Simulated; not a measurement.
# Nb3S3, a composed functional: a self-consistent calculation at fixed positions

Program: an electronic-structure code (development build), plane waves with its own PAW datasets. The cell is a known structure type with other elements put in, at an estimated volume. It was generated, and needn't be a real material.

## Input

Lengths are in Å, energies in eV and positions fractional. Keys for the starting density, mixing and convergence are left out.

```yaml
crystal:
  lattice:
    - [4.823568, 0.0, 0.0]
    - [0.0, 4.823568, 0.0]
    - [0.0, 0.0, 4.823568]
  atoms:
    - { symbol: Nb, position: [0.0, 0.5, 0.5], spin: 1.0 }
    - { symbol: Nb, position: [0.5, 0.0, 0.5], spin: 1.0 }
    - { symbol: Nb, position: [0.5, 0.5, 0.0], spin: 1.0 }
    - { symbol: S, position: [0.5, 0.0, 0.0] }
    - { symbol: S, position: [0.0, 0.5, 0.0] }
    - { symbol: S, position: [0.0, 0.0, 0.5] }
kpoints:
  mp_grid: { grid: [4, 4, 4], shift: [0, 0, 0] }
magnetization:
  spin_polarized: true
scf:
  occupations: { method: fermi_dirac, width: 0.0305 }
hamiltonian:
  pseudopotentials: { kind: paw }
  xc:
    exchange: pbe
    correlation: pbe
    exx: { coeff: 0.162, omega: 0.243 }
basis:
  ecutwfc: 420
```

## Result

- Free energy: -16371.8218 eV per cell, -2728.6370 eV per atom (its zero depends on the PAW datasets)
- Energy extrapolated to zero smearing: -16371.8185 eV per cell
- Valence electrons: 57
- k-points at the start of the run: 10
- Spin: collinear
- Total spin moment of the cell: about 0.3 μB

Electrons near each atom are the smooth valence density's integral over a sphere (radii in Å: Nb 1.40, S 1.32). The spheres may overlap, only waves up to 11 Å⁻¹ are summed, and the values aren't ionic charges. The spin moments are the program's own, from other spheres that don't overlap.

| Atom | Electrons | Spin moment, μB |
|---|---|---|
| Nb 1 | 11.35 | 0.06 |
| Nb 2 | 11.35 | 0.06 |
| Nb 3 | 11.35 | 0.06 |
| S 4 | 5.72 | -0.01 |
| S 5 | 5.72 | -0.01 |
| S 6 | 5.72 | -0.01 |

Long-wave Fourier components of the smooth valence density, as the integral over the cell of the density times exp(-iG·r), in electrons:

| h k l | d, Å | Re | Im |
|---|---|---|---|
| 0 0 1 | 4.824 | -5.53 | 0.00 |
| 0 1 0 | 4.824 | -5.53 | 0.00 |
| 1 0 0 | 4.824 | -5.53 | 0.00 |
| 0 1 1 | 3.411 | -10.6 | 0.00 |
| 0 1 -1 | 3.411 | -10.6 | 0.00 |
| 1 0 1 | 3.411 | -10.6 | 0.00 |
| 1 0 -1 | 3.411 | -10.6 | 0.00 |
| 1 1 0 | 3.411 | -10.6 | 0.00 |
| 1 -1 0 | 3.411 | -10.6 | 0.00 |
| 1 1 1 | 2.785 | 11.5 | 0.00 |
| 1 1 -1 | 2.785 | 11.5 | 0.00 |
| 1 -1 1 | 2.785 | 11.5 | 0.00 |
| 1 -1 -1 | 2.785 | 11.5 | 0.00 |
| 0 0 2 | 2.412 | 20.0 | 0.00 |

This state isn't known to be the ground state.
